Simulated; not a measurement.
# RbZn4P2Cu, ωPBEh: a self-consistent calculation at fixed positions

Program: an electronic-structure code (development build), plane waves with its own PAW datasets. The cell is a crystal's, with a point defect. It was generated, and needn't be a real material.

## Input

Lengths are in Å, energies in eV and positions fractional. Keys for the starting density, mixing and convergence are left out.

```yaml
crystal:
  lattice:
    - [4.024474, 0.025346, -0.025529]
    - [0.025346, 4.081436, 0.004037]
    - [-0.063324, 0.010013, 9.584929]
  atoms:
    - { symbol: Rb, position: [0.981919, 0.977167, 0.492396] }
    - { symbol: Zn, position: [0.03866, 0.464482, 0.170618] }
    - { symbol: Zn, position: [0.55572, 0.948281, 0.146628] }
    - { symbol: Zn, position: [0.001204, 0.544488, 0.863233] }
    - { symbol: Zn, position: [0.548426, 0.960843, 0.842025] }
    - { symbol: P, position: [0.49654, 0.492755, 0.27554] }
    - { symbol: Cu, position: [0.47026, 0.518877, 0.700477] }
    - { symbol: P, position: [0.956865, 0.026918, 0.977753] }
kpoints:
  mp_grid: { grid: [3, 3, 1], shift: [0, 0, 0] }
magnetization:
  spin_polarized: false
scf:
  occupations: { method: fermi_dirac }
hamiltonian:
  pseudopotentials: { kind: paw }
  xc: wpbeh
basis:
  ecutwfc: 420
```

## Result

The hybrid ran on the mesh above. Its free energy and density were then corrected to a 5×5×2 mesh, by adding the change that a PBE run showed between the two meshes.

- Free energy: -24682.7387 eV per cell, -3085.3423 eV per atom (its zero depends on the PAW datasets)
- Valence electrons: 86
- k-points at the start of the run: 5
- Spin: not polarised

Electrons near each atom are the smooth valence density's integral over a sphere (radii in Å: Rb 1.40, Zn 1.40, P 1.39, Cu 1.40). The spheres may overlap, only waves up to 11 Å⁻¹ are summed, and the values aren't ionic charges.

| Atom | Electrons |
|---|---|
| Rb 1 | 7.47 |
| Zn 2 | 11.54 |
| Zn 3 | 11.45 |
| Zn 4 | 11.50 |
| Zn 5 | 11.63 |
| P 6 | 4.85 |
| Cu 7 | 18.45 |
| P 8 | 4.95 |

Long-wave Fourier components of the smooth valence density, as its integral over the cell times exp(-iG·r), in electrons:

| h k l | d, Å | Re | Im |
|---|---|---|---|
| 0 0 1 | 9.584 | 16.2 | 12.5 |
| 0 0 2 | 4.792 | -21.6 | -6.21 |
| 0 1 0 | 4.081 | -10.8 | 8.12 |
| 1 0 0 | 4.024 | -9.88 | 2.14 |
| 0 1 1 | 3.758 | -2.45 | -8.49 |
| 0 1 -1 | 3.752 | 7.84 | 12.5 |
| 1 0 -1 | 3.728 | 1.78 | 16.9 |
| 1 0 1 | 3.693 | 3.70 | -10.1 |
| 0 0 3 | 3.195 | -22.2 | -3.69 |
| 0 1 2 | 3.110 | 18.1 | 5.48 |
| 0 1 -2 | 3.104 | 22.4 | -9.43 |
| 1 0 -2 | 3.102 | 22.5 | -7.88 |
| 1 0 2 | 3.062 | 16.3 | 13.0 |
| 1 1 0 | 2.884 | -11.2 | 5.49 |

This state isn't known to be the ground state.
